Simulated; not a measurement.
# Tb2Pb2S2, B3LYP: a self-consistent calculation at fixed positions

Program: an electronic-structure code (development build), plane waves with its own PAW datasets. The cell is a known structure type with other elements put in, at an estimated volume. It was generated, and needn't be a real material.

## Input

Lengths are in Å, energies in eV and positions fractional. Keys for the starting density, mixing and convergence are left out.

```yaml
crystal:
  lattice:
    - [4.274121, 0.0, 0.0]
    - [0.0, 4.274121, 0.0]
    - [0.0, 0.0, 7.514479]
  atoms:
    - { symbol: Tb, position: [0.25, 0.25, 0.2303], spin: 6.0 }
    - { symbol: Tb, position: [0.75, 0.75, 0.7697], spin: 6.0 }
    - { symbol: Pb, position: [0.75, 0.25, 0.0] }
    - { symbol: Pb, position: [0.25, 0.75, 0.0] }
    - { symbol: S, position: [0.25, 0.25, 0.6478] }
    - { symbol: S, position: [0.75, 0.75, 0.3522] }
kpoints:
  mp_grid: { grid: [3, 3, 1], shift: [0, 0, 0] }
magnetization:
  spin_polarized: true
scf:
  occupations: { method: fermi_dirac }
hamiltonian:
  pseudopotentials: { kind: paw }
  xc: b3lyp
basis:
  ecutwfc: 420
```

## Result

The hybrid ran on the mesh above. Its free energy and density were then corrected to a 4×4×3 mesh, by adding the change that a BLYP run showed between the two meshes.

- Free energy: -45570.5602 eV per cell, -7595.0934 eV per atom (its zero depends on the PAW datasets)
- Valence electrons: 78
- Spin: collinear
- Total spin moment of the cell: about 11.8 μB

Electrons near each atom are the smooth valence density's integral over a sphere (radii in Å: Tb 1.40, Pb 1.40, S 1.32). The spheres may overlap, only waves up to 11 Å⁻¹ are summed, and the values aren't ionic charges. The spin moments are the program's own, from other spheres that don't overlap.

| Atom | Electrons | Spin moment, μB |
|---|---|---|
| Tb 1 | 16.92 | 5.99 |
| Tb 2 | 16.92 | 5.99 |
| Pb 3 | 12.58 | 0.13 |
| Pb 4 | 12.58 | -0.15 |
| S 5 | 5.22 | -0.04 |
| S 6 | 5.22 | -0.04 |

Long-wave Fourier components of the smooth valence density, as its integral over the cell times exp(-iG·r), in electrons:

| h k l | d, Å | Re | Im |
|---|---|---|---|
| 0 0 1 | 7.514 | 22.7 | 0.00 |
| 0 0 2 | 3.757 | -9.52 | 0.00 |
| 0 1 1 | 3.715 | -20.5 | 0.01 |
| 0 1 -1 | 3.715 | 20.5 | 0.01 |
| 1 0 1 | 3.715 | -20.5 | -0.01 |
| 1 0 -1 | 3.715 | 20.5 | -0.01 |
| 1 1 0 | 3.022 | -13.3 | 0.00 |
| 1 -1 0 | 3.022 | 13.3 | 0.00 |
| 0 1 2 | 2.822 | -10.1 | 0.00 |
| 0 1 -2 | 2.822 | 10.1 | 0.00 |
| 1 0 2 | 2.822 | -10.1 | 0.00 |
| 1 0 -2 | 2.822 | 10.1 | 0.00 |
| 1 1 1 | 2.804 | 14.0 | 0.00 |
| 1 1 -1 | 2.804 | 14.0 | 0.00 |

This state isn't known to be the ground state. A hybrid can settle in a wrong state on a partly filled d or f shell, so these values are doubtful.
